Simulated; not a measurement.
# BeSi2Cr2As, BLYP: a self-consistent calculation at fixed positions

Program: an electronic-structure code (development build), plane waves with its own PAW datasets. The cell is a known structure type with other elements put in, at an estimated volume. It was generated, and needn't be a real material.

## Input

Lengths are in Å, energies in eV and positions fractional. Keys for the starting density, mixing and convergence are left out.

```yaml
crystal:
  lattice:
    - [3.873326, 0.0, 0.0]
    - [0.0, 3.873326, 0.0]
    - [0.0, 0.0, 5.101713]
  atoms:
    - { symbol: Be, position: [0.0, 0.0, 0.0] }
    - { symbol: Si, position: [0.5, 0.5, 0.224] }
    - { symbol: Si, position: [0.5, 0.5, 0.776] }
    - { symbol: Cr, position: [0.0, 0.5, 0.5] }
    - { symbol: Cr, position: [0.5, 0.0, 0.5] }
    - { symbol: As, position: [0.0, 0.0, 0.5] }
kpoints:
  mp_grid: { grid: [5, 5, 4], shift: [0.0, 0.0, 0.0] }
magnetization:
  spin_polarized: false
scf:
  occupations: { method: gaussian, width: 0.2134 }
  lower_state_search: "off"
hamiltonian:
  pseudopotentials: { kind: paw }
  xc: blyp
basis:
  ecutwfc: 420
```

## Result

- Free energy: -12997.5697 eV per cell, -2166.2616 eV per atom (its zero depends on the PAW datasets)
- Energy extrapolated to zero smearing: -12997.5160 eV per cell
- Valence electrons: 53
- k-points at the start of the run: 18
- Spin: not polarised

Electrons near each atom are the smooth valence density's integral over a sphere (radii in Å: Be 1.31, Si 1.40, Cr 1.40, As 1.40). The spheres may overlap, only waves up to 11 Å⁻¹ are summed, and the values aren't ionic charges.

| Atom | Electrons |
|---|---|
| Be 1 | 1.34 |
| Si 2 | 3.80 |
| Si 3 | 3.80 |
| Cr 4 | 15.33 |
| Cr 5 | 15.33 |
| As 6 | 16.80 |

Long-wave Fourier components of the smooth valence density, as its integral over the cell times exp(-iG·r), in electrons:

| h k l | d, Å | Re | Im |
|---|---|---|---|
| 0 0 1 | 5.102 | -35.0 | 0.00 |
| 0 1 0 | 3.873 | 8.61 | 0.00 |
| 1 0 0 | 3.873 | 8.61 | 0.00 |
| 0 1 1 | 3.085 | -10.2 | 0.00 |
| 0 1 -1 | 3.085 | -10.2 | 0.00 |
| 1 0 1 | 3.085 | -10.2 | 0.00 |
| 1 0 -1 | 3.085 | -10.2 | 0.00 |
| 1 1 0 | 2.739 | -6.44 | 0.00 |
| 1 -1 0 | 2.739 | -6.44 | 0.00 |
| 0 0 2 | 2.551 | 25.1 | 0.00 |
| 1 1 1 | 2.413 | 7.82 | 0.00 |
| 1 1 -1 | 2.413 | 7.82 | 0.00 |
| 1 -1 1 | 2.413 | 7.82 | 0.00 |
| 1 -1 -1 | 2.413 | 7.82 | 0.00 |

This state isn't known to be the ground state.
